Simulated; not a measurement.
# Ag2Sn2Dy2, PBE: a self-consistent calculation at fixed positions

Program: an electronic-structure code (development build), plane waves with its own PAW datasets. The cell is a slab in vacuum. It was generated, and needn't be a real material.

## Input

Lengths are in Å, energies in eV and positions fractional. Keys for the starting density, mixing and convergence are left out.

```yaml
crystal:
  lattice:
    - [4.544524, 0.0, 0.0]
    - [-0.046404, -7.117744, 0.0]
    - [0.0, 0.0, 20.22149648]
  atoms:
    - { symbol: Ag, position: [0.026097, 0.679512, 0.49957172] }
    - { symbol: Ag, position: [0.574821, 0.192243, 0.44008889] }
    - { symbol: Sn, position: [0.110117, 0.26527, 0.49775079] }
    - { symbol: Sn, position: [0.57084, 0.802193, 0.42034476] }
    - { symbol: Dy, position: [0.599669, 0.063017, 0.57965524], spin: 5.0 }
    - { symbol: Dy, position: [0.585412, 0.502804, 0.55764987], spin: 5.0 }
kpoints:
  mp_grid: { grid: [4, 3, 1], shift: [0.5, 0.5, 0.0] }
magnetization:
  spin_polarized: true
scf:
  occupations: { method: fermi_dirac, width: 0.041 }
hamiltonian:
  pseudopotentials: { kind: paw }
  xc: pbe
efield:
  axis: 3
  dipole_correction: true
basis:
  ecutwfc: 420
```

## Result

- Free energy: -48437.3612 eV per cell, -8072.8935 eV per atom (its zero depends on the PAW datasets)
- Energy extrapolated to zero smearing: -48437.3159 eV per cell
- Valence electrons: 106
- k-points at the start of the run: 6
- Spin: collinear
- Total spin moment of the cell: about 9.9 μB

Electrons near each atom are the smooth valence density's integral over a sphere (radii in Å: Ag 1.40, Sn 1.40, Dy 1.40). The spheres may overlap, only waves up to 11 Å⁻¹ are summed, and the values aren't ionic charges. The spin moments are the program's own, from other spheres that don't overlap.

| Atom | Electrons | Spin moment, μB |
|---|---|---|
| Ag 1 | 18.13 | 0.02 |
| Ag 2 | 18.19 | 0.01 |
| Sn 3 | 12.46 | -0.01 |
| Sn 4 | 12.10 | 0.08 |
| Dy 5 | 17.80 | 4.47 |
| Dy 6 | 17.91 | 4.53 |

Long-wave Fourier components of the smooth valence density, as the integral over the cell of the density times exp(-iG·r), in electrons:

| h k l | d, Å | Re | Im |
|---|---|---|---|
| 0 0 1 | 20.221 | -98.0 | 2.61 |
| 0 0 2 | 10.111 | 76.4 | -4.37 |
| 0 1 0 | 7.118 | 0.06 | -7.85 |
| 0 0 3 | 6.740 | -47.8 | 4.91 |
| 0 1 1 | 6.714 | 4.39 | 4.60 |
| 0 1 -1 | 6.714 | -0.99 | 9.85 |
| 0 1 2 | 5.820 | -10.1 | -0.08 |
| 0 1 -2 | 5.820 | -2.44 | -10.7 |
| 0 0 4 | 5.055 | 19.4 | -4.27 |
| 0 1 3 | 4.894 | 14.3 | -5.51 |
| 0 1 -3 | 4.894 | 9.20 | 10.6 |
| 1 0 0 | 4.544 | -26.0 | 19.5 |
| 1 0 1 | 4.434 | 18.8 | -17.8 |
| 1 0 -1 | 4.434 | 23.7 | -15.5 |

This state isn't known to be the ground state. An open f shell has many self-consistent states, and a run often ends in a higher one.
